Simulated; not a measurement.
# Cd2Er4S8, r2SCAN: a self-consistent calculation at fixed positions

Program: an electronic-structure code (development build), plane waves with its own PAW datasets. The cell is strained, with displaced atoms. It was generated, and needn't be a real material.

## Input

Lengths are in Å, energies in eV and positions fractional. Keys for the starting density, mixing and convergence are left out.

```yaml
crystal:
  lattice:
    - [0.24497, 5.524764, 5.343612]
    - [5.629261, -0.020958, 5.60954]
    - [5.54116, 5.702592, 0.067142]
  atoms:
    - { symbol: Cd, position: [0.130496, 0.135727, 0.116976] }
    - { symbol: Cd, position: [0.864194, 0.887281, 0.859824] }
    - { symbol: Er, position: [0.480117, 0.518879, 0.496027] }
    - { symbol: Er, position: [0.014967, 0.503198, 0.489034] }
    - { symbol: Er, position: [0.48187, 0.497783, 0.003532] }
    - { symbol: Er, position: [0.481742, 0.021767, 0.51184] }
    - { symbol: S, position: [0.234322, 0.256391, 0.281401] }
    - { symbol: S, position: [0.284581, 0.767266, 0.733632] }
    - { symbol: S, position: [0.280524, 0.26151, 0.694473] }
    - { symbol: S, position: [0.749109, 0.269946, 0.746305] }
    - { symbol: S, position: [0.724899, 0.300553, 0.239392] }
    - { symbol: S, position: [0.751072, 0.762888, 0.729999] }
    - { symbol: S, position: [0.26924, 0.725259, 0.25953] }
    - { symbol: S, position: [0.766263, 0.741157, 0.259516] }
kpoints:
  mp_grid: { grid: [3, 3, 3], shift: [0.0, 0.0, 0.5] }
magnetization:
  spin_polarized: false
scf:
  occupations: { method: fermi_dirac }
hamiltonian:
  pseudopotentials: { kind: paw }
  xc: r2scan
basis:
  ecutwfc: 500
```

## Result

- Free energy: -72191.9422 eV per cell, -5156.5673 eV per atom (its zero depends on the PAW datasets)
- Energy extrapolated to zero smearing: -72191.2545 eV per cell
- Valence electrons: 176
- k-points at the start of the run: 14
- Spin: not polarised

Electrons near each atom are the smooth valence density's integral over a sphere (radii in Å: Cd 1.40, Er 1.40, S 1.32). The spheres may overlap, only waves up to 11 Å⁻¹ are summed, and the values aren't ionic charges.

| Atom | Electrons |
|---|---|
| Cd 1 | 18.62 |
| Cd 2 | 18.77 |
| Er 3 | 20.04 |
| Er 4 | 20.07 |
| Er 5 | 19.96 |
| Er 6 | 20.13 |
| S 7 | 5.50 |
| S 8 | 5.50 |
| S 9 | 5.60 |
| S 10 | 5.41 |
| S 11 | 5.42 |
| S 12 | 5.42 |
| S 13 | 5.48 |
| S 14 | 5.35 |

Long-wave Fourier components of the smooth valence density, as its integral over the cell times exp(-iG·r), in electrons:

| h k l | d, Å | Re | Im |
|---|---|---|---|
| 0 1 0 | 6.505 | -16.6 | -1.84 |
| 1 1 1 | 6.472 | 14.7 | -1.94 |
| 0 0 1 | 6.358 | -18.5 | 0.73 |
| 1 0 0 | 6.093 | -16.9 | -7.93 |
| 1 0 1 | 5.620 | -2.81 | 3.30 |
| 0 1 1 | 5.453 | -0.23 | 6.73 |
| 1 1 0 | 5.433 | -1.77 | 4.08 |
| 0 1 -1 | 3.981 | 30.6 | -9.58 |
| 1 1 2 | 3.974 | -31.3 | 3.56 |
| 1 2 1 | 3.974 | -31.0 | -2.82 |
| 1 -1 0 | 3.856 | 31.0 | 4.47 |
| 2 1 1 | 3.835 | -30.6 | -4.07 |
| 1 0 -1 | 3.735 | 30.8 | 6.69 |
| 1 0 2 | 3.413 | -51.7 | -6.45 |

This state isn't known to be the ground state.
